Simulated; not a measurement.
# Rh2O4, PBE +U with spin-orbit coupling: a self-consistent calculation at fixed positions

Program: an electronic-structure code (development build), plane waves with its own PAW datasets. The cell is a known structure type with other elements put in, at an estimated volume. It was generated, and needn't be a real material.

## Input

Lengths are in Å, energies in eV and positions fractional. Keys for the starting density, mixing and convergence are left out.

```yaml
crystal:
  lattice:
    - [4.55072602, 0.0, 0.0]
    - [0.0, 4.55072602, 0.0]
    - [0.0, 0.0, 2.99142738]
  atoms:
    - { symbol: Rh, position: [0.0, 0.0, 0.0] }
    - { symbol: Rh, position: [0.5, 0.5, 0.5] }
    - { symbol: O, position: [0.304, 0.304, 0.0] }
    - { symbol: O, position: [0.696, 0.696, 0.0] }
    - { symbol: O, position: [0.804, 0.196, 0.5] }
    - { symbol: O, position: [0.196, 0.804, 0.5] }
kpoints:
  mp_grid: { grid: [4, 4, 6], shift: [0.5, 0.5, 0.5] }
magnetization:
  noncollinear: true
  spin_orbit: true
scf:
  occupations: { method: fermi_dirac }
hamiltonian:
  pseudopotentials: { kind: paw_fr }
  xc: pbe
  hubbard:
    projectors: all-electron-ortho-atomic
    sites: [{ species: Rh, l: d, u_eff: 2.54 }]
basis:
  ecutwfc: 420
```

## Result

- Free energy: -15070.2322 eV per cell, -2511.7054 eV per atom (its zero depends on the PAW datasets)
- Energy extrapolated to zero smearing: -15070.1706 eV per cell
- Valence electrons: 58
- k-points at the start of the run: 9
- Spin: spinor wavefunctions, with every site's spin moment under 0.01 μB

Electrons near each atom are the smooth valence density's integral over a sphere (radii in Å: Rh 1.40, O 0.95). The spheres may overlap, only waves up to 11 Å⁻¹ are summed, and the values aren't ionic charges.

| Atom | Electrons |
|---|---|
| Rh 1 | 17.08 |
| Rh 2 | 17.08 |
| O 3 | 5.72 |
| O 4 | 5.72 |
| O 5 | 5.72 |
| O 6 | 5.72 |

Eigenvalues of the Hubbard occupation matrices (spin and orbital together):

- Rh 1 4d: 0.45 0.45 0.47 0.47 0.85 0.85 0.92 0.92 0.98 0.98
- Rh 2 4d: 0.45 0.45 0.47 0.47 0.85 0.85 0.92 0.92 0.98 0.98

Long-wave Fourier components of the smooth valence density, as its integral over the cell times exp(-iG·r), in electrons:

| h k l | d, Å | Re | Im |
|---|---|---|---|
| 1 1 0 | 3.218 | 24.1 | 0.00 |
| 1 -1 0 | 3.218 | 24.1 | 0.00 |
| 0 1 1 | 2.500 | 12.6 | 0.00 |
| 0 1 -1 | 2.500 | 12.6 | 0.00 |
| 1 0 1 | 2.500 | 12.6 | 0.00 |
| 1 0 -1 | 2.500 | 12.6 | 0.00 |
| 0 2 0 | 2.275 | 5.14 | 0.00 |
| 2 0 0 | 2.275 | 5.14 | 0.00 |
| 1 1 1 | 2.191 | -11.9 | 0.00 |
| 1 1 -1 | 2.191 | -11.9 | 0.00 |
| 1 -1 1 | 2.191 | 11.9 | 0.00 |
| 1 -1 -1 | 2.191 | 11.9 | 0.00 |
| 1 2 0 | 2.035 | 7.29 | 0.00 |
| 1 -2 0 | 2.035 | -7.29 | 0.00 |

This state isn't known to be the ground state.
